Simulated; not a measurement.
# AgGd, PBE with spin-orbit coupling: a self-consistent calculation at fixed positions

Program: an electronic-structure code (development build), plane waves with its own PAW datasets. The cell matches entry 1509360 of the Crystallography Open Database, at 0.967 times its volume per atom.

## Input

Lengths are in Å, energies in eV and positions fractional. Keys for the starting density, mixing and convergence are left out.

```yaml
crystal:
  lattice:
    - [3.59889395, 0.0, 0.0]
    - [0.0, 3.59889395, 0.0]
    - [0.0, 0.0, 3.59889395]
  atoms:
    - { symbol: Ag, position: [0.0, 0.0, 0.0] }
    - { symbol: Gd, position: [0.5, 0.5, 0.5], spin: 7, spin_axis: [1.0, 0.0, 0.0] }
kpoints:
  mp_grid: { grid: [5, 5, 5], shift: [0.5, 0.5, 0.5] }
magnetization:
  noncollinear: true
  spin_orbit: true
scf:
  occupations: { method: gaussian, width: 0.0102 }
hamiltonian:
  pseudopotentials: { kind: paw_fr }
  xc: pbe
basis:
  ecutwfc: 420
```

## Result

- Free energy: -16935.8075 eV per cell, -8467.9038 eV per atom (its zero depends on the PAW datasets)
- Energy extrapolated to zero smearing: -16935.8074 eV per cell
- Valence electrons: 37
- k-points at the start of the run: 18
- Spin: spinor wavefunctions
- Total spin moment of the cell: about (7.2, 0.0, 0.0) μB

Electrons near each atom are the smooth valence density's integral over a sphere (radii in Å: Ag 1.40, Gd 1.40). The spheres may overlap, only waves up to 11 Å⁻¹ are summed, and the values aren't ionic charges. The spin moments are the program's own, under a smooth weight round each atom that overlaps its neighbours', so an atom can show some of a neighbour's spin and they needn't add up to the total.

| Atom | Electrons | Spin moment (x, y, z), μB |
|---|---|---|
| Ag 1 | 18.16 | 0.03, 0.00, 0.00 |
| Gd 2 | 15.73 | 6.62, 0.00, 0.00 |

Long-wave Fourier components of the smooth valence density, as its integral over the cell times exp(-iG·r), in electrons:

| h k l | d, Å | Re | Im |
|---|---|---|---|
| 0 0 1 | 3.599 | 2.26 | 0.00 |
| 0 1 0 | 3.599 | 2.26 | 0.00 |
| 1 0 0 | 3.599 | 2.26 | 0.00 |
| 0 1 1 | 2.545 | 19.8 | 0.00 |
| 0 1 -1 | 2.545 | 19.8 | 0.00 |
| 1 0 1 | 2.545 | 19.8 | 0.00 |
| 1 0 -1 | 2.545 | 19.8 | 0.00 |
| 1 1 0 | 2.545 | 19.8 | 0.00 |
| 1 -1 0 | 2.545 | 19.8 | 0.00 |
| 1 1 1 | 2.078 | 1.70 | 0.00 |
| 1 1 -1 | 2.078 | 1.70 | 0.00 |
| 1 -1 1 | 2.078 | 1.70 | 0.00 |
| 1 -1 -1 | 2.078 | 1.70 | 0.00 |
| 0 0 2 | 1.799 | 12.5 | 0.00 |

This state isn't known to be the ground state.
